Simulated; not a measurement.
# Li2Zn2P2, r2SCAN: a self-consistent calculation at fixed positions

Program: an electronic-structure code (development build), plane waves with its own PAW datasets. The cell is strained, with displaced atoms. It was generated, and needn't be a real material.

## Input

Lengths are in Å, energies in eV and positions fractional. Keys for the starting density, mixing and convergence are left out.

```yaml
crystal:
  lattice:
    - [-2.928877, 5.858042, 2.948793]
    - [2.879192, -0.006674, 2.912456]
    - [2.874444, 2.902768, -0.001926]
  atoms:
    - { symbol: Li, position: [0.388379, 0.150519, 0.745551] }
    - { symbol: Li, position: [0.873662, 0.605374, 0.743076] }
    - { symbol: Zn, position: [0.118636, 0.358051, 0.259578] }
    - { symbol: Zn, position: [0.61466, 0.89389, 0.274089] }
    - { symbol: P, position: [0.009504, 0.024794, 0.987108] }
    - { symbol: P, position: [0.501425, 0.509787, 0.992868] }
kpoints:
  mp_grid: { grid: [3, 5, 5], shift: [0.0, 0.0, 0.0] }
magnetization:
  spin_polarized: false
scf:
  occupations: { method: fermi_dirac }
  lower_state_search: "off"
hamiltonian:
  pseudopotentials: { kind: paw }
  xc: r2scan
basis:
  ecutwfc: 500
```

## Result

- Free energy: -8583.6383 eV per cell, -1430.6064 eV per atom (its zero depends on the PAW datasets)
- Energy extrapolated to zero smearing: -8583.6383 eV per cell
- Valence electrons: 40
- k-points at the start of the run: 38
- Spin: not polarised

Electrons near each atom are the smooth valence density's integral over a sphere (radii in Å: Li 1.40, Zn 1.40, P 1.39). The spheres may overlap, only waves up to 11 Å⁻¹ are summed, and the values aren't ionic charges.

| Atom | Electrons |
|---|---|
| Li 1 | 2.92 |
| Li 2 | 2.89 |
| Zn 3 | 11.28 |
| Zn 4 | 11.26 |
| P 5 | 4.63 |
| P 6 | 4.67 |

Long-wave Fourier components of the smooth valence density, as the integral over the cell of the density times exp(-iG·r), in electrons:

| h k l | d, Å | Re | Im |
|---|---|---|---|
| 1 0 0 | 6.770 | -0.34 | -0.24 |
| 0 1 0 | 3.512 | 0.98 | -2.11 |
| 1 0 1 | 3.503 | 0.25 | -0.64 |
| 0 1 1 | 3.477 | -1.79 | -2.37 |
| 2 0 0 | 3.385 | 6.79 | -14.2 |
| 1 -1 0 | 3.357 | 3.44 | 14.1 |
| 0 0 1 | 3.350 | 2.55 | -13.5 |
| 1 1 1 | 3.347 | 5.50 | 13.4 |
| 1 1 0 | 2.922 | -16.7 | -1.07 |
| 2 0 1 | 2.917 | -16.8 | 0.15 |
| 1 -1 -1 | 2.889 | -16.3 | -2.43 |
| 2 1 1 | 2.678 | -0.86 | 1.84 |
| 2 -1 0 | 2.673 | 1.54 | -1.46 |
| 1 0 -1 | 2.669 | 0.82 | -0.55 |

This state isn't known to be the ground state.
